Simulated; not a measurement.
# O3VLa, revPBE with spin-orbit coupling: a self-consistent calculation at fixed positions

Program: an electronic-structure code (development build), plane waves with its own PAW datasets. The cell is a crystal's, with a point defect. It was generated, and needn't be a real material.

## Input

Lengths are in Å, energies in eV and positions fractional. Keys for the starting density, mixing and convergence are left out.

```yaml
crystal:
  lattice:
    - [4.126042, -0.082993, 0.002384]
    - [-0.082993, 3.802816, -0.013133]
    - [0.002384, -0.013133, 3.855999]
  atoms:
    - { symbol: O, position: [0.506073, 0.503006, 0.9866] }
    - { symbol: O, position: [0.01464, 0.503666, 0.498039] }
    - { symbol: V, position: [0.505485, 0.008965, 0.49645], spin: 2, spin_axis: [0.9998, -0.02011, 0.00058] }
    - { symbol: La, position: [0.001503, 0.028323, 0.995628] }
    - { symbol: O, position: [0.513951, 0.495146, 0.504156] }
kpoints:
  mp_grid: { grid: [5, 5, 5], shift: [0.5, 0.5, 0.0] }
magnetization:
  noncollinear: true
  spin_orbit: true
scf:
  occupations: { method: fermi_dirac }
hamiltonian:
  pseudopotentials: { kind: paw_fr }
  xc: revpbe
basis:
  ecutwfc: 420
```

## Result

- Free energy: -10879.4756 eV per cell, -2175.8951 eV per atom (its zero depends on the PAW datasets)
- Energy extrapolated to zero smearing: -10879.4187 eV per cell
- Valence electrons: 42
- k-points at the start of the run: 125
- Spin: spinor wavefunctions
- Total spin moment of the cell: about (2.5, -0.1, 0.0) μB

Electrons near each atom are the smooth valence density's integral over a sphere (radii in Å: O 0.95, V 1.40, La 1.40). The spheres may overlap, only waves up to 11 Å⁻¹ are summed, and the values aren't ionic charges. The spin moments are the program's own, under a smooth weight round each atom that overlaps its neighbours', so an atom can show some of a neighbour's spin and they needn't add up to the total.

| Atom | Electrons | Spin moment (x, y, z), μB |
|---|---|---|
| O 1 | 5.48 | 0.09, 0.00, 0.00 |
| O 2 | 5.50 | 0.13, 0.00, 0.00 |
| V 3 | 12.73 | 1.76, -0.04, 0.00 |
| La 4 | 8.38 | 0.14, 0.00, 0.00 |
| O 5 | 5.61 | 0.13, 0.00, 0.00 |

Long-wave Fourier components of the smooth valence density, as the integral over the cell of the density times exp(-iG·r), in electrons:

| h k l | d, Å | Re | Im |
|---|---|---|---|
| 1 0 0 | 4.123 | -8.81 | 0.45 |
| 0 0 1 | 3.856 | -8.94 | 0.41 |
| 0 1 0 | 3.800 | 0.32 | -1.51 |
| 1 -1 0 | 2.855 | -0.31 | 0.15 |
| 1 0 1 | 2.818 | 7.21 | -0.34 |
| 1 0 -1 | 2.815 | 7.24 | 0.10 |
| 1 1 0 | 2.738 | -0.46 | 0.11 |
| 0 1 -1 | 2.716 | -0.41 | 0.43 |
| 0 1 1 | 2.697 | -0.44 | -0.49 |
| 1 -1 1 | 2.301 | 12.5 | 1.26 |
| 1 -1 -1 | 2.288 | 12.4 | 0.00 |
| 1 1 -1 | 2.237 | 11.9 | -1.99 |
| 1 1 1 | 2.228 | 12.0 | -0.77 |
| 2 0 0 | 2.062 | 16.6 | -1.79 |

This state isn't known to be the ground state.
